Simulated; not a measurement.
# Ti2Ga2Co4, PBE: a self-consistent calculation at fixed positions

Program: an electronic-structure code (development build), plane waves with its own PAW datasets. The cell is disordered. It was generated, and needn't be a real material.

## Input

Lengths are in Å, energies in eV and positions fractional. Keys for the starting density, mixing and convergence are left out.

```yaml
crystal:
  lattice:
    - [4.292639, 0.935473, -0.634407]
    - [-2.934095, 3.906666, -0.062674]
    - [-0.244796, 0.079466, 5.35064]
  atoms:
    - { symbol: Ti, position: [0.272699, 0.698927, 0.488862] }
    - { symbol: Ti, position: [0.006228, 0.381729, 0.885376] }
    - { symbol: Ga, position: [0.330207, 0.976705, 0.097198] }
    - { symbol: Ga, position: [0.890643, 0.817775, 0.740098] }
    - { symbol: Co, position: [0.047738, 0.128096, 0.334391] }
    - { symbol: Co, position: [0.605061, 0.677243, 0.085827] }
    - { symbol: Co, position: [0.39091, 0.205249, 0.724864] }
    - { symbol: Co, position: [0.664556, 0.355642, 0.389769] }
kpoints:
  mp_grid: { grid: [5, 4, 4], shift: [0.5, 0.0, 0.5] }
magnetization:
  spin_polarized: false
scf:
  occupations: { method: fermi_dirac }
  lower_state_search: "off"
hamiltonian:
  pseudopotentials: { kind: paw }
  xc: pbe
basis:
  ecutwfc: 420
```

## Result

- Free energy: -33069.1212 eV per cell, -4133.6402 eV per atom (its zero depends on the PAW datasets)
- Energy extrapolated to zero smearing: -33068.9483 eV per cell
- Valence electrons: 118
- k-points at the start of the run: 40
- Spin: not polarised

Electrons near each atom are the smooth valence density's integral over a sphere (radii in Å: Ti 1.40, Ga 1.40, Co 1.39). The spheres may overlap, only waves up to 11 Å⁻¹ are summed, and the values aren't ionic charges.

| Atom | Electrons |
|---|---|
| Ti 1 | 11.09 |
| Ti 2 | 11.12 |
| Ga 3 | 12.88 |
| Ga 4 | 12.70 |
| Co 5 | 16.99 |
| Co 6 | 16.91 |
| Co 7 | 17.23 |
| Co 8 | 17.04 |

Long-wave Fourier components of the smooth valence density, as the integral over the cell of the density times exp(-iG·r), in electrons:

| h k l | d, Å | Re | Im |
|---|---|---|---|
| 0 0 1 | 5.258 | -2.65 | -5.01 |
| 0 1 0 | 4.449 | 4.07 | -9.16 |
| 1 0 0 | 3.974 | -5.34 | -3.93 |
| 1 -1 0 | 3.859 | 14.5 | -15.8 |
| 1 0 -1 | 3.507 | -11.1 | -2.28 |
| 0 1 -1 | 3.492 | 1.77 | 15.7 |
| 1 -1 -1 | 3.336 | -4.33 | 7.06 |
| 0 1 1 | 3.308 | 1.61 | 13.0 |
| 1 -1 1 | 2.926 | 13.1 | 8.25 |
| 1 0 1 | 2.916 | -0.90 | 4.98 |
| 0 0 2 | 2.629 | -7.39 | 6.18 |
| 1 1 0 | 2.496 | 1.03 | -18.9 |
| 1 0 -2 | 2.413 | -2.13 | -22.6 |
| 1 -2 0 | 2.411 | 22.9 | -11.0 |

This state isn't known to be the ground state. Spin polarisation was switched off, and a magnetic state may lie much lower.
